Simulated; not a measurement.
# Re8B8, a composed functional: a self-consistent calculation at fixed positions

Program: an electronic-structure code (development build), plane waves with its own PAW datasets. The cell is strained, with displaced atoms. It was generated, and needn't be a real material.

## Input

Lengths are in Å, energies in eV and positions fractional. Keys for the starting density, mixing and convergence are left out.

```yaml
crystal:
  lattice:
    - [0.044689, -0.078447, 4.286871]
    - [5.203451, -5.170714, 2.298579]
    - [5.256191, 5.268143, -2.185968]
  atoms:
    - { symbol: Re, position: [0.991826, 0.637031, 0.373966] }
    - { symbol: Re, position: [0.606614, 0.123, 0.604258] }
    - { symbol: Re, position: [0.732933, 0.88344, 0.122416] }
    - { symbol: Re, position: [0.645406, 0.38972, 0.888183] }
    - { symbol: Re, position: [0.996059, 0.387526, 0.620008] }
    - { symbol: Re, position: [0.387321, 0.626757, 0.126934] }
    - { symbol: Re, position: [0.268663, 0.112953, 0.880103] }
    - { symbol: Re, position: [0.366089, 0.880108, 0.364661] }
    - { symbol: B, position: [0.567189, 0.56241, 0.438909] }
    - { symbol: B, position: [0.154205, 0.062982, 0.570832] }
    - { symbol: B, position: [0.186841, 0.944624, 0.066894] }
    - { symbol: B, position: [0.132876, 0.452051, 0.924421] }
    - { symbol: B, position: [0.397194, 0.434634, 0.574187] }
    - { symbol: B, position: [0.865729, 0.581319, 0.075883] }
    - { symbol: B, position: [0.736057, 0.067995, 0.904357] }
    - { symbol: B, position: [0.857095, 0.931022, 0.419966] }
kpoints:
  mp_grid: { grid: [5, 3, 3], shift: [0.5, 0.0, 0.5] }
magnetization:
  spin_polarized: false
scf:
  occupations: { method: fermi_dirac, width: 0.0104 }
  lower_state_search: "off"
hamiltonian:
  pseudopotentials: { kind: paw }
  xc: { exchange: { slater: 0.76, rpw86: 0.24 }, correlation: lyp }
basis:
  ecutwfc: 420
```

## Result

- Free energy: -86053.5353 eV per cell, -5378.3460 eV per atom (its zero depends on the PAW datasets)
- Energy extrapolated to zero smearing: -86053.5346 eV per cell
- Valence electrons: 144
- k-points at the start of the run: 23
- Spin: not polarised

Electrons near each atom are the smooth valence density's integral over a sphere (radii in Å: Re 1.40, B 1.15). The spheres may overlap, only waves up to 11 Å⁻¹ are summed, and the values aren't ionic charges.

| Atom | Electrons |
|---|---|
| Re 1 | 14.05 |
| Re 2 | 13.90 |
| Re 3 | 14.08 |
| Re 4 | 13.80 |
| Re 5 | 13.98 |
| Re 6 | 14.00 |
| Re 7 | 14.05 |
| Re 8 | 14.04 |
| B 9 | 3.13 |
| B 10 | 3.12 |
| B 11 | 3.14 |
| B 12 | 3.07 |
| B 13 | 3.25 |
| B 14 | 3.27 |
| B 15 | 3.35 |
| B 16 | 3.27 |

Long-wave Fourier components of the smooth valence density, as its integral over the cell times exp(-iG·r), in electrons:

| h k l | d, Å | Re | Im |
|---|---|---|---|
| 0 0 1 | 7.429 | 0.14 | -2.90 |
| 0 1 0 | 7.287 | 0.93 | 2.89 |
| 0 1 1 | 5.228 | 48.3 | -0.99 |
| 0 1 -1 | 5.177 | -48.5 | 2.99 |
| 1 1 -1 | 4.012 | 6.72 | -1.61 |
| 1 1 0 | 3.995 | -9.47 | -1.77 |
| 1 0 -1 | 3.934 | -8.45 | 0.40 |
| 1 0 0 | 3.907 | -8.76 | 0.69 |
| 0 0 2 | 3.715 | 12.3 | 0.38 |
| 0 2 0 | 3.644 | 14.5 | -0.69 |
| 0 1 2 | 3.323 | -1.11 | -2.63 |
| 0 1 -2 | 3.296 | 0.55 | -5.11 |
| 0 2 1 | 3.284 | 2.28 | 4.32 |
| 0 2 -1 | 3.259 | 1.91 | -2.67 |

This state isn't known to be the ground state.
